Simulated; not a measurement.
# LuSe2Na, PBE: a self-consistent calculation at fixed positions

Program: an electronic-structure code (development build), plane waves with its own PAW datasets. The cell is a known structure type with other elements put in, at an estimated volume. It was generated, and needn't be a real material.

## Input

Lengths are in Å, energies in eV and positions fractional. Keys for the starting density, mixing and convergence are left out.

```yaml
crystal:
  lattice:
    - [2.014378, 3.489005, 0.0]
    - [-2.014378, 3.489005, 0.0]
    - [0.0, -2.326, 6.807627]
  atoms:
    - { symbol: Lu, position: [0.0, 0.0, 0.0], spin: 0.25 }
    - { symbol: Se, position: [0.25716, 0.25716, 0.77148], spin: 0.25 }
    - { symbol: Se, position: [0.74284, 0.74284, 0.22852], spin: 0.25 }
    - { symbol: Na, position: [0.5, 0.5, 0.5], spin: 0.25 }
kpoints:
  mp_grid: { grid: [5, 5, 3], shift: [0.0, 0.0, 0.5] }
magnetization:
  spin_polarized: true
scf:
  occupations: { method: fermi_dirac, width: 0.0554 }
hamiltonian:
  pseudopotentials: { kind: paw }
  xc: pbe
basis:
  ecutwfc: 420
total_charge: 1.0
```

## Result

- Free energy: -27171.5831 eV per cell, -6792.8958 eV per atom (its zero depends on the PAW datasets)
- Energy extrapolated to zero smearing: -27171.5707 eV per cell
- Valence electrons: 65
- k-points at the start of the run: 24
- Spin: collinear, with every site's spin moment under 0.01 μB

Electrons near each atom are the smooth valence density's integral over a sphere (radii in Å: Lu 1.40, Se 1.40, Na 1.40). The spheres may overlap, only waves up to 11 Å⁻¹ are summed, and the values aren't ionic charges.

| Atom | Electrons |
|---|---|
| Lu 1 | 22.72 |
| Se 2 | 14.94 |
| Se 3 | 14.94 |
| Na 4 | 8.19 |

Long-wave Fourier components of the smooth valence density, as its integral over the cell times exp(-iG·r), in electrons:

| h k l | d, Å | Re | Im |
|---|---|---|---|
| 0 0 1 | 6.808 | 18.4 | 0.00 |
| 1 0 0 | 3.439 | 10.3 | 0.00 |
| 0 1 0 | 3.439 | 10.3 | 0.00 |
| 1 1 -1 | 3.439 | 10.3 | 0.00 |
| 0 0 2 | 3.404 | 2.71 | 0.00 |
| 1 0 -1 | 3.302 | 1.95 | 0.00 |
| 0 1 -1 | 3.302 | 1.95 | 0.00 |
| 1 1 0 | 3.302 | 1.95 | 0.00 |
| 1 0 1 | 2.881 | 44.1 | 0.00 |
| 0 1 1 | 2.881 | 44.1 | 0.00 |
| 1 1 -2 | 2.881 | 44.1 | 0.00 |
| 0 1 -2 | 2.653 | 5.07 | 0.00 |
| 1 0 -2 | 2.653 | 5.07 | 0.00 |
| 1 1 1 | 2.653 | 5.07 | 0.00 |

This state isn't known to be the ground state.
